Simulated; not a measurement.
# Sc2Al2O2C2, a composed functional: a self-consistent calculation at fixed positions

Program: an electronic-structure code (development build), plane waves with its own PAW datasets. The cell is strained, with displaced atoms. It was generated, and needn't be a real material.

## Input

Lengths are in Å, energies in eV and positions fractional. Keys for the starting density, mixing and convergence are left out.

```yaml
crystal:
  lattice:
    - [1.593236, 2.764915, 0.001463]
    - [-1.583787, 2.75946, -0.008052]
    - [0.026153, -1.853173, 9.762476]
  atoms:
    - { symbol: Sc, position: [0.977152, 0.986005, 0.001598] }
    - { symbol: Sc, position: [0.488719, 0.500462, 0.498598] }
    - { symbol: Al, position: [0.727293, 0.75202, 0.221921] }
    - { symbol: Al, position: [0.263101, 0.27381, 0.783599] }
    - { symbol: O, position: [0.184232, 0.21389, 0.595456] }
    - { symbol: O, position: [0.800543, 0.786972, 0.40593] }
    - { symbol: C, position: [0.610685, 0.621635, 0.850403] }
    - { symbol: C, position: [0.386448, 0.371752, 0.138864] }
kpoints:
  mp_grid: { grid: [5, 5, 1], shift: [0, 0, 0] }
magnetization:
  spin_polarized: false
scf:
  occupations: { method: fermi_dirac }
hamiltonian:
  pseudopotentials: { kind: paw }
  xc:
    exchange: hjs_pbesol
    correlation: pbesol
    exx: { coeff: 0.275, omega: 0.275 }
basis:
  ecutwfc: 420
```

## Result

The hybrid ran on the mesh above. Its free energy and density were then corrected to a 7×7×2 mesh, by adding the change that a PBEsol run showed between the two meshes.

- Free energy: -6928.3649 eV per cell, -866.0456 eV per atom (its zero depends on the PAW datasets)
- Valence electrons: 48
- k-points at the start of the run: 13
- Spin: not polarised

Electrons near each atom are the smooth valence density's integral over a sphere (radii in Å: Sc 1.40, Al 1.40, O 0.95, C 1.06). The spheres may overlap, only waves up to 11 Å⁻¹ are summed, and the values aren't ionic charges.

| Atom | Electrons |
|---|---|
| Sc 1 | 10.04 |
| Sc 2 | 10.30 |
| Al 3 | 3.35 |
| Al 4 | 3.46 |
| O 5 | 5.88 |
| O 6 | 5.91 |
| C 7 | 4.09 |
| C 8 | 4.06 |

Long-wave Fourier components of the smooth valence density, as its integral over the cell times exp(-iG·r), in electrons:

| h k l | d, Å | Re | Im |
|---|---|---|---|
| 0 0 1 | 9.760 | -3.82 | 0.02 |
| 0 0 2 | 4.880 | 16.5 | -0.08 |
| 0 0 3 | 3.253 | -3.90 | -0.86 |
| 1 1 -1 | 2.751 | -0.35 | 1.22 |
| 1 0 0 | 2.747 | -0.56 | 0.56 |
| 0 1 0 | 2.736 | -1.36 | 0.47 |
| 1 1 0 | 2.713 | 4.08 | 1.43 |
| 1 0 -1 | 2.708 | 4.01 | 0.86 |
| 0 1 -1 | 2.706 | 5.18 | 0.54 |
| 1 1 -2 | 2.586 | 8.80 | 1.90 |
| 1 0 1 | 2.584 | 9.05 | 1.08 |
| 0 1 1 | 2.569 | 10.1 | 0.17 |
| 1 1 1 | 2.496 | 11.1 | 1.30 |
| 0 1 -2 | 2.495 | 11.2 | 0.60 |

This state isn't known to be the ground state.
